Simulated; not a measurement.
# Cu2Sn2Ce2, a composed functional +U: a self-consistent calculation at fixed positions

Program: an electronic-structure code (development build), plane waves with its own PAW datasets. The cell is a crystal's, with a point defect. It was generated, and needn't be a real material.

## Input

Lengths are in Å, energies in eV and positions fractional. Keys for the starting density, mixing and convergence are left out.

```yaml
crystal:
  lattice:
    - [2.465276, 3.988394, -0.033063]
    - [-2.313732, 3.9009, 0.033007]
    - [-0.113384, -5.6e-05, 7.643247]
  atoms:
    - { symbol: Cu, position: [0.362809, 0.328823, 0.245453] }
    - { symbol: Sn, position: [0.725577, 0.605336, 0.738738] }
    - { symbol: Ce, position: [0.985265, 0.961467, 0.020694] }
    - { symbol: Ce, position: [0.966525, 0.057994, 0.476212] }
    - { symbol: Sn, position: [0.334557, 0.348845, 0.777823] }
    - { symbol: Cu, position: [0.682505, 0.64111, 0.257722] }
kpoints:
  mp_grid: { grid: [4, 5, 3], shift: [0.0, 0.0, 0.5] }
magnetization:
  spin_polarized: false
scf:
  occupations: { method: fermi_dirac }
hamiltonian:
  pseudopotentials: { kind: paw }
  xc: { exchange: r2scan, correlation: pbesol }
  hubbard:
    projectors: atomic
    sites:
      - { species: Ce, l: f, u_eff: 5.06 }
      - { species: Cu, l: d, u_eff: 6.54 }
basis:
  ecutwfc: 500
```

## Result

- Free energy: -38562.9259 eV per cell, -6427.1543 eV per atom (its zero depends on the PAW datasets)
- Energy extrapolated to zero smearing: -38562.7831 eV per cell
- Valence electrons: 90
- k-points at the start of the run: 31
- Spin: not polarised

Electrons near each atom are the smooth valence density's integral over a sphere (radii in Å: Cu 1.40, Sn 1.40, Ce 1.40). The spheres may overlap, only waves up to 11 Å⁻¹ are summed, and the values aren't ionic charges.

| Atom | Electrons |
|---|---|
| Cu 1 | 18.46 |
| Sn 2 | 12.57 |
| Ce 3 | 9.30 |
| Ce 4 | 9.29 |
| Sn 5 | 12.53 |
| Cu 6 | 18.48 |

Eigenvalues of the Hubbard occupation matrices (for one spin):

- Cu 1 3d: 0.99 0.99 0.99 0.99 0.99
- Ce 3 4f: 0.00 0.01 0.01 0.01 0.01 0.01 0.50
- Ce 4 4f: 0.00 0.01 0.01 0.01 0.01 0.01 0.50
- Cu 6 3d: 0.99 0.99 0.99 0.99 0.99

Long-wave Fourier components of the smooth valence density, as its integral over the cell times exp(-iG·r), in electrons:

| h k l | d, Å | Re | Im |
|---|---|---|---|
| 0 0 1 | 7.641 | 0.97 | -14.0 |
| 1 0 0 | 4.154 | -10.6 | 5.97 |
| 0 1 0 | 4.018 | -19.2 | -4.53 |
| 1 1 0 | 3.943 | -9.33 | 2.21 |
| 0 0 2 | 3.821 | -38.7 | 2.86 |
| 1 0 -1 | 3.688 | -1.96 | -12.8 |
| 1 0 1 | 3.613 | 0.78 | 5.19 |
| 0 1 1 | 3.593 | 0.05 | 3.85 |
| 0 1 -1 | 3.521 | 0.13 | -2.49 |
| 1 1 1 | 3.505 | 0.09 | 8.73 |
| 1 1 -1 | 3.503 | -0.85 | 3.08 |
| 1 0 -2 | 2.847 | 26.3 | -1.18 |
| 0 1 2 | 2.803 | 34.7 | 1.26 |
| 1 0 2 | 2.778 | 28.4 | -3.36 |

This state isn't known to be the ground state.
